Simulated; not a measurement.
# N4Fe2, a composed functional: a self-consistent calculation at fixed positions

Program: an electronic-structure code (development build), plane waves with its own PAW datasets. The cell is a known structure type with other elements put in, then strained and with its atoms displaced. It was generated, and needn't be a real material.

## Input

Lengths are in Å, energies in eV and positions fractional. Keys for the starting density, mixing and convergence are left out.

```yaml
crystal:
  lattice:
    - [4.39588, -0.10934, 0.017506]
    - [-0.10934, 4.441405, 0.025725]
    - [0.012381, 0.018194, 3.149071]
  atoms:
    - { symbol: "N", position: [0.368448, 0.318036, 0.02234] }
    - { symbol: "N", position: [0.180022, 0.804592, 0.529505] }
    - { symbol: "N", position: [0.701721, 0.665014, 0.975059] }
    - { symbol: "N", position: [0.840142, 0.178753, 0.479259] }
    - { symbol: Fe, position: [0.96847, 0.009975, 0.981525] }
    - { symbol: Fe, position: [0.482251, 0.483676, 0.443576] }
kpoints:
  mp_grid: { grid: [4, 4, 6], shift: [0.5, 0.0, 0.5] }
magnetization:
  spin_polarized: false
scf:
  occupations: { method: fermi_dirac, width: 0.0182 }
  lower_state_search: "off"
hamiltonian:
  pseudopotentials: { kind: paw }
  xc: { exchange: r2scan, correlation: pbesol }
basis:
  ecutwfc: 500
```

## Result

- Free energy: -10515.6431 eV per cell, -1752.6072 eV per atom (its zero depends on the PAW datasets)
- Energy extrapolated to zero smearing: -10515.6398 eV per cell
- Valence electrons: 52
- k-points at the start of the run: 48
- Spin: not polarised

Electrons near each atom are the smooth valence density's integral over a sphere (radii in Å: N 1.02, Fe 1.40). The spheres may overlap, only waves up to 11 Å⁻¹ are summed, and the values aren't ionic charges.

| Atom | Electrons |
|---|---|
| N 1 | 4.95 |
| N 2 | 4.56 |
| N 3 | 4.69 |
| N 4 | 4.74 |
| Fe 5 | 16.79 |
| Fe 6 | 17.18 |

Long-wave Fourier components of the smooth valence density, as its integral over the cell times exp(-iG·r), in electrons:

| h k l | d, Å | Re | Im |
|---|---|---|---|
| 0 1 0 | 4.437 | -0.56 | -2.20 |
| 1 0 0 | 4.392 | -0.22 | 1.81 |
| 1 -1 0 | 3.202 | 25.4 | 1.80 |
| 0 0 1 | 3.149 | 0.66 | -2.49 |
| 1 1 0 | 3.047 | 25.6 | 4.53 |
| 0 1 1 | 2.582 | 13.2 | 4.92 |
| 1 0 1 | 2.569 | 13.5 | 8.72 |
| 0 1 -1 | 2.554 | 16.8 | -4.58 |
| 1 0 -1 | 2.549 | 14.6 | -1.10 |
| 1 -1 -1 | 2.248 | 7.30 | 2.96 |
| 1 -1 1 | 2.242 | 7.98 | -1.70 |
| 0 2 0 | 2.219 | 12.1 | 0.12 |
| 1 1 1 | 2.205 | -5.28 | -2.11 |
| 2 0 0 | 2.196 | 12.6 | 6.94 |

This state isn't known to be the ground state.
